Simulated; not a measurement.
# Se2W, a composed functional: a self-consistent calculation at fixed positions

Program: an electronic-structure code (development build), plane waves with its own PAW datasets. The cell is a known structure type with other elements put in, then strained and with its atoms displaced. It was generated, and needn't be a real material.

## Input

Lengths are in Å, energies in eV and positions fractional. Keys for the starting density, mixing and convergence are left out.

```yaml
crystal:
  lattice:
    - [3.334523, 0.009784, -0.028544]
    - [-1.658789, 2.850306, 0.011135]
    - [-1.720486, 0.939728, 6.541859]
  atoms:
    - { symbol: Se, position: [0.677529, 0.29303, 0.260361] }
    - { symbol: W, position: [0.378903, 0.712301, 0.042526] }
    - { symbol: Se, position: [0.53936, 0.437997, 0.713809] }
kpoints:
  mp_grid: { grid: [4, 4, 2], shift: [0, 0, 0] }
magnetization:
  spin_polarized: false
scf:
  occupations: { method: fermi_dirac }
hamiltonian:
  pseudopotentials: { kind: paw }
  xc:
    exchange: pbe
    correlation: pbe
    exx: { coeff: 0.251, omega: 0.109 }
basis:
  ecutwfc: 420
```

## Result

The hybrid ran on the mesh above. Its free energy and density were then corrected to a 6×6×3 mesh, by adding the change that a PBE run showed between the two meshes.

- Free energy: -21325.8133 eV per cell, -7108.6044 eV per atom (its zero depends on the PAW datasets)
- Valence electrons: 46
- k-points at the start of the run: 20
- Spin: not polarised

Electrons near each atom are the smooth valence density's integral over a sphere (radii in Å: Se 1.40, W 1.40). The spheres may overlap, only waves up to 11 Å⁻¹ are summed, and the values aren't ionic charges.

| Atom | Electrons |
|---|---|
| Se 1 | 15.65 |
| W 2 | 12.59 |
| Se 3 | 14.81 |

Long-wave Fourier components of the smooth valence density, as its integral over the cell times exp(-iG·r), in electrons:

| h k l | d, Å | Re | Im |
|---|---|---|---|
| 0 0 1 | 6.528 | 7.32 | -3.47 |
| 0 0 2 | 3.264 | -14.8 | -7.62 |
| 1 0 0 | 2.849 | -19.7 | 7.33 |
| 1 -1 -1 | 2.847 | -5.33 | -9.40 |
| 0 1 0 | 2.826 | -14.0 | -7.47 |
| 1 0 -1 | 2.781 | -7.71 | -1.73 |
| 1 -1 0 | 2.746 | -2.69 | -7.16 |
| 0 1 1 | 2.740 | -3.53 | 1.58 |
| 1 -1 -2 | 2.492 | -3.07 | 18.4 |
| 1 0 1 | 2.470 | 3.57 | -8.37 |
| 0 1 -1 | 2.469 | 5.02 | 12.2 |
| 1 0 -2 | 2.342 | 10.5 | -18.3 |
| 0 1 2 | 2.305 | 10.9 | 19.6 |
| 1 -1 1 | 2.301 | -3.07 | 19.9 |

This state isn't known to be the ground state.
